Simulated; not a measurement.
# Cu2As2Na4, r2SCAN: a self-consistent calculation at fixed positions

Program: an electronic-structure code (development build), plane waves with its own PAW datasets. The cell is a known structure type with other elements put in, at an estimated volume. It was generated, and needn't be a real material.

## Input

Lengths are in Å, energies in eV and positions fractional. Keys for the starting density, mixing and convergence are left out.

```yaml
crystal:
  lattice:
    - [4.471145, 3.599607, 0.0]
    - [4.471145, -3.599607, 0.0]
    - [0.0, 0.0, -5.466451]
  atoms:
    - { symbol: Cu, position: [0.5, 0.5, 0.0] }
    - { symbol: Cu, position: [0.5, 0.5, 0.5] }
    - { symbol: As, position: [0.2405, 0.7595, 0.75] }
    - { symbol: As, position: [0.7595, 0.2405, 0.25] }
    - { symbol: Na, position: [0.6861, 0.9685, 0.75] }
    - { symbol: Na, position: [0.3139, 0.0315, 0.25] }
    - { symbol: Na, position: [0.9685, 0.6861, 0.25] }
    - { symbol: Na, position: [0.0315, 0.3139, 0.75] }
kpoints:
  mp_grid: { grid: [3, 3, 4], shift: [0.0, 0.0, 0.5] }
magnetization:
  spin_polarized: false
scf:
  occupations: { method: fermi_dirac }
  lower_state_search: "off"
hamiltonian:
  pseudopotentials: { kind: paw }
  xc: r2scan
basis:
  ecutwfc: 500
```

## Result

- Free energy: -28949.7512 eV per cell, -3618.7189 eV per atom (its zero depends on the PAW datasets)
- Energy extrapolated to zero smearing: -28949.7510 eV per cell
- Valence electrons: 104
- k-points at the start of the run: 8
- Spin: not polarised

Electrons near each atom are the smooth valence density's integral over a sphere (radii in Å: Cu 1.40, As 1.40, Na 1.40). The spheres may overlap, only waves up to 11 Å⁻¹ are summed, and the values aren't ionic charges.

| Atom | Electrons |
|---|---|
| Cu 1 | 18.59 |
| Cu 2 | 18.59 |
| As 3 | 14.18 |
| As 4 | 14.18 |
| Na 5 | 8.22 |
| Na 6 | 8.22 |
| Na 7 | 8.22 |
| Na 8 | 8.22 |

Long-wave Fourier components of the smooth valence density, as its integral over the cell times exp(-iG·r), in electrons:

| h k l | d, Å | Re | Im |
|---|---|---|---|
| 0 1 0 | 5.608 | -23.9 | 0.00 |
| 1 0 0 | 5.608 | -23.9 | 0.00 |
| 1 1 0 | 4.471 | 41.2 | 0.00 |
| 0 1 1 | 3.914 | -13.0 | 0.00 |
| 0 1 -1 | 3.914 | 13.0 | 0.00 |
| 1 0 1 | 3.914 | 13.0 | 0.00 |
| 1 0 -1 | 3.914 | -13.0 | 0.00 |
| 1 -1 0 | 3.600 | 3.03 | 0.00 |
| 1 -1 1 | 3.006 | -23.6 | 0.00 |
| 1 -1 -1 | 3.006 | 23.6 | 0.00 |
| 0 2 0 | 2.804 | 12.2 | 0.00 |
| 2 0 0 | 2.804 | 12.2 | 0.00 |
| 1 2 0 | 2.754 | -42.9 | 0.00 |
| 2 1 0 | 2.754 | -42.9 | 0.00 |

This state isn't known to be the ground state.
